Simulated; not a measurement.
# SeC, a composed functional: a self-consistent calculation at fixed positions

Program: an electronic-structure code (development build), plane waves with its own PAW datasets. The cell is a known structure type with other elements put in, then strained and with its atoms displaced. It was generated, and needn't be a real material.

## Input

Lengths are in Å, energies in eV and positions fractional. Keys for the starting density, mixing and convergence are left out.

```yaml
crystal:
  lattice:
    - [0.01355, 2.57305, 2.570181]
    - [2.600204, -0.018764, 2.602496]
    - [2.584375, 2.589536, -0.002936]
  atoms:
    - { symbol: Se, position: [0.546913, 0.475184, 0.47412] }
    - { symbol: C, position: [0.973373, 0.042463, 0.986093] }
kpoints:
  mp_grid: { grid: [6, 6, 6], shift: [0.0, 0.5, 0.0] }
magnetization:
  spin_polarized: false
scf:
  occupations: { method: fermi_dirac }
  lower_state_search: "off"
hamiltonian:
  pseudopotentials: { kind: paw }
  xc: { exchange: r2scan, correlation: pbe }
basis:
  ecutwfc: 500
```

## Result

- Free energy: -5724.5479 eV per cell, -2862.2740 eV per atom (its zero depends on the PAW datasets)
- Energy extrapolated to zero smearing: -5724.5455 eV per cell
- Valence electrons: 20
- k-points at the start of the run: 108
- Spin: not polarised

Electrons near each atom are the smooth valence density's integral over a sphere (radii in Å: Se 1.40, C 1.06). The spheres may overlap, only waves up to 11 Å⁻¹ are summed, and the values aren't ionic charges.

| Atom | Electrons |
|---|---|
| Se 1 | 14.66 |
| C 2 | 3.08 |

Long-wave Fourier components of the smooth valence density, as its integral over the cell times exp(-iG·r), in electrons:

| h k l | d, Å | Re | Im |
|---|---|---|---|
| 0 1 0 | 3.014 | -8.56 | -2.23 |
| 0 0 1 | 2.990 | -8.47 | -1.54 |
| 1 1 1 | 2.985 | -8.59 | -0.28 |
| 1 0 0 | 2.964 | -8.12 | 3.42 |
| 1 0 1 | 2.591 | 11.4 | -0.85 |
| 1 1 0 | 2.587 | 11.4 | -1.52 |
| 0 1 1 | 2.585 | 11.0 | 2.75 |
| 0 1 -1 | 1.843 | 7.90 | -0.31 |
| 1 2 1 | 1.839 | 7.78 | 1.07 |
| 1 -1 0 | 1.831 | 7.09 | -2.81 |
| 1 1 2 | 1.829 | 7.76 | 1.38 |
| 1 0 -1 | 1.819 | 7.08 | -3.07 |
| 2 1 1 | 1.818 | 7.54 | -1.79 |
| 1 2 0 | 1.571 | -5.53 | -0.32 |

This state isn't known to be the ground state.
